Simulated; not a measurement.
# Cd2SrSb2, PBE with spin-orbit coupling: a self-consistent calculation at fixed positions

Program: an electronic-structure code (development build), plane waves with its own PAW datasets. The cell is a known structure type with other elements put in, at an estimated volume. It was generated, and needn't be a real material.

## Input

Lengths are in Å, energies in eV and positions fractional. Keys for the starting density, mixing and convergence are left out.

```yaml
crystal:
  lattice:
    - [2.387606, 4.13545, 0.0]
    - [-2.387606, 4.13545, 0.0]
    - [0.0, 0.0, 8.187896]
  atoms:
    - { symbol: Cd, position: [0.3333, 0.3334, 0.6311] }
    - { symbol: Cd, position: [0.6667, 0.6666, 0.3689] }
    - { symbol: Sr, position: [0.0, 0.0, 0.0] }
    - { symbol: Sb, position: [0.3333, 0.3334, 0.2688] }
    - { symbol: Sb, position: [0.6667, 0.6666, 0.7312] }
kpoints:
  mp_grid: { grid: [4, 4, 3], shift: [0.0, 0.0, 0.0] }
magnetization:
  noncollinear: true
  spin_orbit: true
scf:
  occupations: { method: methfessel_paxton, width: 0.024 }
hamiltonian:
  pseudopotentials: { kind: paw_fr }
  xc: pbe
basis:
  ecutwfc: 420
```

## Result

- Free energy: -33035.2935 eV per cell, -6607.0587 eV per atom (its zero depends on the PAW datasets)
- Energy extrapolated to zero smearing: -33035.2934 eV per cell
- Valence electrons: 80
- k-points at the start of the run: 17
- Spin: spinor wavefunctions, with every site's spin moment under 0.01 μB

Electrons near each atom are the smooth valence density's integral over a sphere (radii in Å: Cd 1.40, Sr 1.40, Sb 1.40). The spheres may overlap, only waves up to 11 Å⁻¹ are summed, and the values aren't ionic charges.

| Atom | Electrons |
|---|---|
| Cd 1 | 18.71 |
| Cd 2 | 18.71 |
| Sr 3 | 7.96 |
| Sb 4 | 13.20 |
| Sb 5 | 13.20 |

Long-wave Fourier components of the smooth valence density, as its integral over the cell times exp(-iG·r), in electrons:

| h k l | d, Å | Re | Im |
|---|---|---|---|
| 0 0 1 | 8.188 | -20.1 | 0.00 |
| 0 1 0 | 4.136 | -20.9 | 0.00 |
| 1 1 0 | 4.136 | -20.9 | 0.00 |
| 1 0 0 | 4.136 | -20.9 | 0.00 |
| 0 0 2 | 4.094 | -17.8 | 0.00 |
| 0 1 1 | 3.691 | 18.5 | 0.00 |
| 0 1 -1 | 3.691 | 15.8 | 0.00 |
| 1 1 1 | 3.691 | 15.8 | 0.00 |
| 1 1 -1 | 3.691 | 18.5 | 0.00 |
| 1 0 1 | 3.691 | 18.5 | 0.00 |
| 1 0 -1 | 3.691 | 15.8 | 0.00 |
| 0 1 2 | 2.909 | -5.37 | 0.00 |
| 0 1 -2 | 2.909 | 33.1 | 0.00 |
| 1 1 2 | 2.909 | 33.1 | 0.00 |

This state isn't known to be the ground state.
